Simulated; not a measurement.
# N6La3V2, PBE: a self-consistent calculation at fixed positions

Program: an electronic-structure code (development build), plane waves with its own PAW datasets. The cell matches entry 1533194 of the Crystallography Open Database, at 1.017 times its volume per atom.

## Input

Lengths are in Å, energies in eV and positions fractional. Keys for the starting density, mixing and convergence are left out.

```yaml
crystal:
  lattice:
    - [0.0, 3.92754, 0.0]
    - [3.92754, 0.0, 0.0]
    - [1.96377, 1.96377, -10.165842]
  atoms:
    - { symbol: "N", position: [0.9129, 0.4129, 0.1742] }
    - { symbol: "N", position: [0.4129, 0.9129, 0.1742] }
    - { symbol: "N", position: [0.0871, 0.5871, 0.8258] }
    - { symbol: "N", position: [0.5871, 0.0871, 0.8258] }
    - { symbol: La, position: [0.0, 0.0, 0.0] }
    - { symbol: V, position: [0.3977, 0.3977, 0.2046] }
    - { symbol: V, position: [0.6023, 0.6023, 0.7954] }
    - { symbol: "N", position: [0.3051, 0.3051, 0.3898] }
    - { symbol: "N", position: [0.6949, 0.6949, 0.6102] }
    - { symbol: La, position: [0.8195, 0.8195, 0.361] }
    - { symbol: La, position: [0.1805, 0.1805, 0.639] }
kpoints:
  mp_grid: { grid: [5, 5, 2], shift: [0.5, 0.5, 0.0] }
magnetization:
  spin_polarized: false
scf:
  occupations: { method: fermi_dirac }
  lower_state_search: "off"
hamiltonian:
  pseudopotentials: { kind: paw }
  xc: pbe
basis:
  ecutwfc: 420
```

## Result

- Free energy: -26893.3171 eV per cell, -2444.8470 eV per atom (its zero depends on the PAW datasets)
- Energy extrapolated to zero smearing: -26893.2681 eV per cell
- Valence electrons: 89
- k-points at the start of the run: 18
- Spin: not polarised

Electrons near each atom are the smooth valence density's integral over a sphere (radii in Å: N 1.02, La 1.40, V 1.40). The spheres may overlap, only waves up to 11 Å⁻¹ are summed, and the values aren't ionic charges.

| Atom | Electrons |
|---|---|
| N 1 | 4.86 |
| N 2 | 4.86 |
| N 3 | 4.86 |
| N 4 | 4.86 |
| La 5 | 8.27 |
| V 6 | 13.19 |
| V 7 | 13.19 |
| N 8 | 4.80 |
| N 9 | 4.80 |
| La 10 | 8.24 |
| La 11 | 8.24 |

Long-wave Fourier components of the smooth valence density, as its integral over the cell times exp(-iG·r), in electrons:

| h k l | d, Å | Re | Im |
|---|---|---|---|
| 0 0 1 | 10.166 | 5.61 | 0.00 |
| 0 0 2 | 5.083 | -22.2 | 0.00 |
| 0 1 0 | 3.856 | -7.46 | 0.00 |
| 0 1 1 | 3.856 | -7.46 | 0.00 |
| 1 0 0 | 3.856 | -7.46 | 0.00 |
| 1 0 1 | 3.856 | -7.46 | 0.00 |
| 0 1 2 | 3.398 | 8.31 | 0.00 |
| 0 1 -1 | 3.398 | 8.31 | 0.00 |
| 1 0 2 | 3.398 | 8.31 | 0.00 |
| 1 0 -1 | 3.398 | 8.31 | 0.00 |
| 0 0 3 | 3.389 | -11.5 | 0.00 |
| 0 1 3 | 2.825 | 18.8 | 0.00 |
| 0 1 -2 | 2.825 | 18.8 | 0.00 |
| 1 0 3 | 2.825 | 18.8 | 0.00 |

This state isn't known to be the ground state.
